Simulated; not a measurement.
# Na4O8Pt2In2, r2SCAN: a self-consistent calculation at fixed positions

Program: an electronic-structure code (development build), plane waves with its own PAW datasets. The cell is a crystal's, with a point defect. It was generated, and needn't be a real material.

## Input

Lengths are in Å, energies in eV and positions fractional. Keys for the starting density, mixing and convergence are left out.

```yaml
crystal:
  lattice:
    - [5.670526, -0.009888, -0.001332]
    - [-0.014408, 7.621191, -0.005104]
    - [-0.001401, -0.003986, 5.957837]
  atoms:
    - { symbol: Na, position: [0.468502, 0.258693, 0.322446] }
    - { symbol: Na, position: [0.968293, 0.759261, 0.651158] }
    - { symbol: O, position: [0.932613, 0.214528, 0.380777] }
    - { symbol: O, position: [0.424664, 0.726315, 0.620224] }
    - { symbol: O, position: [0.410724, 0.540102, 0.160506] }
    - { symbol: O, position: [0.935179, 0.056463, 0.845107] }
    - { symbol: O, position: [0.373047, 0.954114, 0.213415] }
    - { symbol: O, position: [0.848002, 0.452637, 0.80943] }
    - { symbol: Pt, position: [0.995434, 0.489151, 0.178839] }
    - { symbol: Na, position: [0.481729, 0.98304, 0.825466] }
    - { symbol: Na, position: [0.998924, 0.981056, 0.187674] }
    - { symbol: Pt, position: [0.505076, 0.506081, 0.82126] }
    - { symbol: O, position: [0.846179, 0.772499, 0.307485] }
    - { symbol: O, position: [0.337269, 0.275001, 0.721179] }
    - { symbol: In, position: [0.002515, 0.249037, 0.676731] }
    - { symbol: In, position: [0.50412, 0.736873, 0.292393] }
kpoints:
  mp_grid: { grid: [3, 3, 3], shift: [0.5, 0.5, 0.5] }
magnetization:
  spin_polarized: false
scf:
  occupations: { method: fermi_dirac }
  lower_state_search: "off"
hamiltonian:
  pseudopotentials: { kind: paw }
  xc: r2scan
basis:
  ecutwfc: 500
```

## Result

- Free energy: -46788.5871 eV per cell, -2924.2867 eV per atom (its zero depends on the PAW datasets)
- Energy extrapolated to zero smearing: -46788.3661 eV per cell
- Valence electrons: 146
- k-points at the start of the run: 14
- Spin: not polarised

Electrons near each atom are the smooth valence density's integral over a sphere (radii in Å: Na 1.40, O 0.95, Pt 1.40, In 1.40). The spheres may overlap, only waves up to 11 Å⁻¹ are summed, and the values aren't ionic charges.

| Atom | Electrons |
|---|---|
| Na 1 | 8.25 |
| Na 2 | 8.32 |
| O 3 | 5.66 |
| O 4 | 5.61 |
| O 5 | 5.75 |
| O 6 | 5.70 |
| O 7 | 5.68 |
| O 8 | 5.65 |
| Pt 9 | 16.49 |
| Na 10 | 8.29 |
| Na 11 | 8.93 |
| Pt 12 | 16.87 |
| O 13 | 5.65 |
| O 14 | 5.65 |
| In 15 | 12.78 |
| In 16 | 12.70 |

Long-wave Fourier components of the smooth valence density, as its integral over the cell times exp(-iG·r), in electrons:

| h k l | d, Å | Re | Im |
|---|---|---|---|
| 0 1 0 | 7.621 | -16.4 | 0.81 |
| 0 0 1 | 5.958 | 2.53 | -2.15 |
| 1 0 0 | 5.670 | 0.48 | -0.44 |
| 0 1 -1 | 4.697 | -19.5 | 2.46 |
| 0 1 1 | 4.691 | 6.21 | -3.13 |
| 1 -1 0 | 4.557 | 10.7 | 12.2 |
| 1 1 0 | 4.542 | 3.06 | -17.1 |
| 1 0 -1 | 4.108 | -1.66 | 5.22 |
| 1 0 1 | 4.106 | -4.75 | -6.16 |
| 0 2 0 | 3.811 | 5.34 | 3.21 |
| 1 -1 1 | 3.620 | -1.83 | 6.64 |
| 1 -1 -1 | 3.619 | -1.90 | -12.1 |
| 1 1 -1 | 3.614 | -0.60 | -9.98 |
| 1 1 1 | 3.610 | 5.42 | 9.74 |

This state isn't known to be the ground state.
